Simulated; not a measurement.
# I4SiPt, PBE: a self-consistent calculation at fixed positions

Program: an electronic-structure code (development build), plane waves with its own PAW datasets. The cell is a known structure type with other elements put in, at an estimated volume. It was generated, and needn't be a real material.

## Input

Lengths are in Å, energies in eV and positions fractional. Keys for the starting density, mixing and convergence are left out.

```yaml
crystal:
  lattice:
    - [0.0, 6.14617, 0.0]
    - [6.14617, 0.0, 0.0]
    - [3.073085, 3.073085, -5.77063]
  atoms:
    - { symbol: I, position: [0.63705, 0.62495, 0.24778] }
    - { symbol: I, position: [0.37505, 0.88483, 0.75222] }
    - { symbol: I, position: [0.11517, 0.12727, 0.24778] }
    - { symbol: I, position: [0.87273, 0.36295, 0.75222] }
    - { symbol: Si, position: [0.75, 0.25, 0.5] }
    - { symbol: Pt, position: [0.5, 0.5, 0.0] }
kpoints:
  mp_grid: { grid: [4, 4, 3], shift: [0.5, 0.5, 0.5] }
magnetization:
  spin_polarized: false
scf:
  occupations: { method: fermi_dirac }
  lower_state_search: "off"
hamiltonian:
  pseudopotentials: { kind: paw }
  xc: pbe
basis:
  ecutwfc: 420
```

## Result

- Free energy: -43210.1809 eV per cell, -7201.6968 eV per atom (its zero depends on the PAW datasets)
- Energy extrapolated to zero smearing: -43210.1697 eV per cell
- Valence electrons: 90
- k-points at the start of the run: 24
- Spin: not polarised

Electrons near each atom are the smooth valence density's integral over a sphere (radii in Å: I 1.40, Si 1.40, Pt 1.40). The spheres may overlap, only waves up to 11 Å⁻¹ are summed, and the values aren't ionic charges.

| Atom | Electrons |
|---|---|
| I 1 | 15.10 |
| I 2 | 15.10 |
| I 3 | 15.10 |
| I 4 | 15.10 |
| Si 5 | 3.19 |
| Pt 6 | 17.02 |

Long-wave Fourier components of the smooth valence density, as its integral over the cell times exp(-iG·r), in electrons:

| h k l | d, Å | Re | Im |
|---|---|---|---|
| 0 0 1 | 5.771 | 13.7 | 0.00 |
| 0 1 0 | 5.425 | -14.1 | -4.06 |
| 0 1 1 | 5.425 | -14.1 | 4.06 |
| 1 0 0 | 5.425 | -14.1 | 4.06 |
| 1 0 1 | 5.425 | -14.1 | -4.06 |
| 1 1 1 | 4.346 | 12.1 | 0.00 |
| 1 -1 0 | 4.346 | 12.1 | 0.00 |
| 1 1 0 | 3.472 | 13.7 | -45.0 |
| 1 1 2 | 3.472 | 13.7 | 45.0 |
| 1 -1 1 | 3.472 | 13.7 | -45.0 |
| 1 -1 -1 | 3.472 | 13.7 | 45.0 |
| 0 1 2 | 3.261 | -12.6 | 0.16 |
| 0 1 -1 | 3.261 | -12.6 | -0.16 |
| 1 0 2 | 3.261 | -12.6 | -0.16 |

This state isn't known to be the ground state.
